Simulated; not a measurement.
# F6Ag2Tl2, a composed functional: a self-consistent calculation at fixed positions

Program: an electronic-structure code (development build), plane waves with its own PAW datasets. The cell is a known structure type with other elements put in, at an estimated volume. It was generated, and needn't be a real material.

## Input

Lengths are in Å, energies in eV and positions fractional. Keys for the starting density, mixing and convergence are left out.

```yaml
crystal:
  lattice:
    - [-3.005846, 3.005846, 3.946649]
    - [3.005846, -3.005846, 3.946649]
    - [3.005846, 3.005846, -3.946649]
  atoms:
    - { symbol: F, position: [0.73, 0.23, 0.96] }
    - { symbol: F, position: [0.23, 0.27, 0.5] }
    - { symbol: F, position: [0.27, 0.77, 0.04] }
    - { symbol: F, position: [0.77, 0.73, 0.5] }
    - { symbol: Ag, position: [0.5, 0.0, 0.5] }
    - { symbol: Ag, position: [0.0, 0.5, 0.5] }
    - { symbol: Tl, position: [0.25, 0.25, 0.0] }
    - { symbol: Tl, position: [0.75, 0.75, 0.0] }
    - { symbol: F, position: [0.75, 0.25, 0.5] }
    - { symbol: F, position: [0.25, 0.75, 0.5] }
kpoints:
  mp_grid: { grid: [4, 4, 4], shift: [0.5, 0.5, 0.5] }
magnetization:
  spin_polarized: false
scf:
  occupations: { method: fermi_dirac, width: 0.0344 }
  lower_state_search: "off"
hamiltonian:
  pseudopotentials: { kind: paw }
  xc: { exchange: r2scan, correlation: pbe }
basis:
  ecutwfc: 500
```

## Result

- Free energy: -42976.5124 eV per cell, -4297.6512 eV per atom (its zero depends on the PAW datasets)
- Energy extrapolated to zero smearing: -42976.5057 eV per cell
- Valence electrons: 106
- k-points at the start of the run: 11
- Spin: not polarised

Electrons near each atom are the smooth valence density's integral over a sphere (radii in Å: F 0.96, Ag 1.40, Tl 1.40). The spheres may overlap, only waves up to 11 Å⁻¹ are summed, and the values aren't ionic charges.

| Atom | Electrons |
|---|---|
| F 1 | 6.76 |
| F 2 | 6.76 |
| F 3 | 6.76 |
| F 4 | 6.76 |
| Ag 5 | 18.59 |
| Ag 6 | 18.59 |
| Tl 7 | 11.12 |
| Tl 8 | 11.12 |
| F 9 | 6.80 |
| F 10 | 6.80 |

Long-wave Fourier components of the smooth valence density, as its integral over the cell times exp(-iG·r), in electrons:

| h k l | d, Å | Re | Im |
|---|---|---|---|
| 1 -1 0 | 4.251 | -24.8 | 0.00 |
| 0 0 1 | 4.251 | -24.8 | 0.00 |
| 1 1 -1 | 3.947 | 24.2 | 0.00 |
| 1 -1 -1 | 3.006 | 28.7 | 0.00 |
| 1 -1 1 | 3.006 | 28.7 | 0.00 |
| 0 2 -1 | 2.892 | -27.4 | 0.00 |
| 1 1 0 | 2.892 | -27.4 | 0.00 |
| 1 1 -2 | 2.892 | -27.4 | 0.00 |
| 2 0 -1 | 2.892 | -27.4 | 0.00 |
| 2 -1 -1 | 2.545 | -4.80 | 0.00 |
| 0 1 1 | 2.545 | 4.80 | 0.00 |
| 0 1 -2 | 2.545 | -4.80 | 0.00 |
| 1 0 1 | 2.545 | -4.80 | 0.00 |
| 1 0 -2 | 2.545 | 4.80 | 0.00 |

This state isn't known to be the ground state.
